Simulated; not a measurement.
# InNi3, PBE: a self-consistent calculation at fixed positions

Program: an electronic-structure code (development build), plane waves with its own PAW datasets. The cell is a known structure type with other elements put in, then strained and with its atoms displaced. It was generated, and needn't be a real material.

## Input

Lengths are in Å, energies in eV and positions fractional. Keys for the starting density, mixing and convergence are left out.

```yaml
crystal:
  lattice:
    - [3.690152, 0.005459, -0.009925]
    - [0.005459, 3.705097, -0.03753]
    - [-0.009925, -0.03753, 3.725619]
  atoms:
    - { symbol: In, position: [0.04556, 0.986768, 0.017791] }
    - { symbol: Ni, position: [0.015141, 0.506387, 0.506878] }
    - { symbol: Ni, position: [0.466826, 0.977331, 0.525584] }
    - { symbol: Ni, position: [0.51294, 0.532432, 0.024429] }
kpoints:
  mp_grid: { grid: [5, 5, 5], shift: [0.5, 0.5, 0.0] }
magnetization:
  spin_polarized: false
scf:
  occupations: { method: fermi_dirac }
  lower_state_search: "off"
hamiltonian:
  pseudopotentials: { kind: paw }
  xc: pbe
basis:
  ecutwfc: 420
```

## Result

- Free energy: -23116.6903 eV per cell, -5779.1726 eV per atom (its zero depends on the PAW datasets)
- Energy extrapolated to zero smearing: -23116.6104 eV per cell
- Valence electrons: 67
- k-points at the start of the run: 63
- Spin: not polarised

Electrons near each atom are the smooth valence density's integral over a sphere (radii in Å: In 1.40, Ni 1.38). The spheres may overlap, only waves up to 11 Å⁻¹ are summed, and the values aren't ionic charges.

| Atom | Electrons |
|---|---|
| In 1 | 11.94 |
| Ni 2 | 17.81 |
| Ni 3 | 17.89 |
| Ni 4 | 17.85 |

Long-wave Fourier components of the smooth valence density, as the integral over the cell of the density times exp(-iG·r), in electrons:

| h k l | d, Å | Re | Im |
|---|---|---|---|
| 0 0 1 | 3.725 | -6.02 | -0.24 |
| 0 1 0 | 3.704 | -5.86 | 6.48 |
| 1 0 0 | 3.690 | -6.06 | -5.82 |
| 0 1 -1 | 2.654 | -5.57 | -1.83 |
| 1 0 -1 | 2.628 | -6.95 | 3.19 |
| 1 1 0 | 2.618 | -5.78 | -7.57 |
| 1 0 1 | 2.615 | -6.10 | 2.74 |
| 1 -1 0 | 2.611 | -6.53 | -0.99 |
| 0 1 1 | 2.601 | -5.28 | 3.42 |
| 1 1 -1 | 2.160 | 37.0 | 2.48 |
| 1 -1 1 | 2.148 | 37.7 | -4.87 |
| 1 -1 -1 | 2.127 | 37.2 | 4.04 |
| 1 1 1 | 2.124 | 36.4 | -6.12 |
| 0 0 2 | 1.863 | 32.7 | -7.87 |

This state isn't known to be the ground state. Spin polarisation was switched off, and a magnetic state may lie much lower.
